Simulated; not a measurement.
# MnO2H2Cu2P4Ho2, r2SCAN: a self-consistent calculation at fixed positions

Program: an electronic-structure code (development build), plane waves with its own PAW datasets. The cell is a stack of two films. It was generated, and needn't be a real material.

## Input

Lengths are in Å, energies in eV and positions fractional. Keys for the starting density, mixing and convergence are left out.

```yaml
crystal:
  lattice:
    - [4.17685, -0.040903, -0.003191]
    - [-0.04628, 3.566256, -0.001653]
    - [-0.010032, -0.006145, 13.232058]
  atoms:
    - { symbol: Mn, position: [0.373827, 0.603308, 0.099651] }
    - { symbol: O, position: [0.596142, 0.118251, 0.185374] }
    - { symbol: O, position: [0.113186, 0.120523, 0.036463] }
    - { symbol: H, position: [0.812683, 0.091893, 0.1808] }
    - { symbol: H, position: [0.924275, 0.09198, 0.03152] }
    - { symbol: Cu, position: [0.932782, 0.821318, 0.538471] }
    - { symbol: Cu, position: [0.395158, 0.305732, 0.547274] }
    - { symbol: P, position: [0.915409, 0.831782, 0.904195] }
    - { symbol: P, position: [0.412295, 0.30043, 0.900596] }
    - { symbol: Ho, position: [0.895862, 0.275149, 0.734571] }
    - { symbol: Ho, position: [0.418431, 0.811327, 0.349017] }
    - { symbol: P, position: [0.905706, 0.294018, 0.421567] }
    - { symbol: P, position: [0.414921, 0.790792, 0.658235] }
kpoints:
  mp_grid: { grid: [4, 5, 2], shift: [0.5, 0.0, 0.0] }
magnetization:
  spin_polarized: false
scf:
  occupations: { method: fermi_dirac, width: 0.15 }
  lower_state_search: standard
hamiltonian:
  pseudopotentials: { kind: paw }
  xc: r2scan
basis:
  ecutwfc: 500
```

## Result

- Free energy: -44026.8655 eV per cell, -3386.6820 eV per atom (its zero depends on the PAW datasets)
- Energy extrapolated to zero smearing: -44026.0152 eV per cell
- Valence electrons: 129
- k-points at the start of the run: 20
- Spin: not polarised

Electrons near each atom are the smooth valence density's integral over a sphere (radii in Å: Mn 1.40, O 0.95, H 0.66, Cu 1.40, P 1.39, Ho 1.40). The spheres may overlap, only waves up to 11 Å⁻¹ are summed, and the values aren't ionic charges.

| Atom | Electrons |
|---|---|
| Mn 1 | 13.95 |
| O 2 | 5.86 |
| O 3 | 6.01 |
| H 4 | 1.21 |
| H 5 | 1.66 |
| Cu 6 | 18.71 |
| Cu 7 | 18.75 |
| P 8 | 4.36 |
| P 9 | 4.19 |
| Ho 10 | 18.96 |
| Ho 11 | 18.91 |
| P 12 | 4.69 |
| P 13 | 4.70 |

Long-wave Fourier components of the smooth valence density, as its integral over the cell times exp(-iG·r), in electrons:

| h k l | d, Å | Re | Im |
|---|---|---|---|
| 0 0 1 | 13.232 | -27.6 | 4.49 |
| 0 0 2 | 6.616 | 15.3 | -17.4 |
| 0 0 3 | 4.411 | -5.76 | -7.26 |
| 1 0 0 | 4.176 | -7.35 | -9.24 |
| 1 0 -1 | 3.984 | 15.1 | -30.3 |
| 1 0 1 | 3.981 | -14.9 | 25.6 |
| 0 1 0 | 3.566 | 4.22 | -2.21 |
| 1 0 -2 | 3.534 | 3.40 | -12.7 |
| 1 0 2 | 3.529 | -1.49 | -17.2 |
| 0 1 -1 | 3.444 | -29.0 | 0.11 |
| 0 1 1 | 3.442 | 17.7 | -10.2 |
| 0 0 4 | 3.308 | 4.60 | -29.1 |
| 0 1 -2 | 3.140 | 10.6 | 0.98 |
| 0 1 2 | 3.138 | -11.3 | 17.4 |

This state isn't known to be the ground state.
